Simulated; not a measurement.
# VCl4F2, BLYP: a self-consistent calculation at fixed positions

Program: an electronic-structure code (development build), plane waves with its own PAW datasets. The system is an isolated atom, molecule or cluster in a periodic box.

## Input

Lengths are in Å, energies in eV and positions fractional. Keys for the starting density, mixing and convergence are left out.

```yaml
crystal:
  lattice:
    - [14.572872, 0.0, 0.0]
    - [0.0, 14.572872, 0.0]
    - [0.0, 0.0, 14.572872]
  atoms:
    - { symbol: V, position: [0.5, 0.5, 0.5], spin: 2 }
    - { symbol: Cl, position: [0.67952371, 0.5, 0.5] }
    - { symbol: Cl, position: [0.5, 0.67952371, 0.5] }
    - { symbol: Cl, position: [0.32047629, 0.5, 0.5] }
    - { symbol: Cl, position: [0.5, 0.32047629, 0.5] }
    - { symbol: F, position: [0.5, 0.5, 0.646034252] }
    - { symbol: F, position: [0.5, 0.5, 0.353965748] }
kpoints:
  mp_grid: { grid: [1, 1, 1], shift: [0.0, 0.0, 0.0] }
magnetization:
  spin_polarized: true
scf:
  occupations: { method: fermi_dirac }
hamiltonian:
  pseudopotentials: { kind: paw }
  xc: blyp
total_charge: -1
basis:
  ecutwfc: 420
```

## Result

- Free energy: -8886.0780 eV per cell, -1269.4397 eV per atom (its zero depends on the PAW datasets)
- Energy extrapolated to zero smearing: -8886.0133 eV per cell
- Valence electrons: 56
- k-points at the start of the run: 1
- Spin: collinear
- Total spin moment of the cell: about 0.1 μB

Electrons near each atom are the smooth valence density's integral over a sphere (radii in Å: V 1.40, Cl 1.28, F 0.96). The spheres may overlap, only waves up to 11 Å⁻¹ are summed, and the values aren't ionic charges. The spin moments are the program's own, from other spheres that don't overlap.

| Atom | Electrons | Spin moment, μB |
|---|---|---|
| V 1 | 11.46 | 0.33 |
| Cl 2 | 6.03 | -0.05 |
| Cl 3 | 6.03 | -0.05 |
| Cl 4 | 6.03 | -0.05 |
| Cl 5 | 6.03 | -0.05 |
| F 6 | 6.54 | -0.01 |
| F 7 | 6.54 | -0.01 |

Long-wave Fourier components of the smooth valence density, as its integral over the cell times exp(-iG·r), in electrons:

| h k l | d, Å | Re | Im |
|---|---|---|---|
| 0 0 1 | 14.573 | -48.9 | 0.00 |
| 0 1 0 | 14.573 | -46.5 | 0.00 |
| 1 0 0 | 14.573 | -46.5 | 0.00 |
| 0 1 1 | 10.305 | 39.8 | 0.00 |
| 0 1 -1 | 10.305 | 39.8 | 0.00 |
| 1 0 1 | 10.305 | 39.8 | 0.00 |
| 1 0 -1 | 10.305 | 39.8 | 0.00 |
| 1 1 0 | 10.305 | 37.7 | 0.00 |
| 1 -1 0 | 10.305 | 37.7 | 0.00 |
| 1 1 1 | 8.414 | -31.3 | 0.00 |
| 1 1 -1 | 8.414 | -31.3 | 0.00 |
| 1 -1 1 | 8.414 | -31.3 | 0.00 |
| 1 -1 -1 | 8.414 | -31.3 | 0.00 |
| 0 0 2 | 7.286 | 33.0 | 0.00 |

This state isn't known to be the ground state.
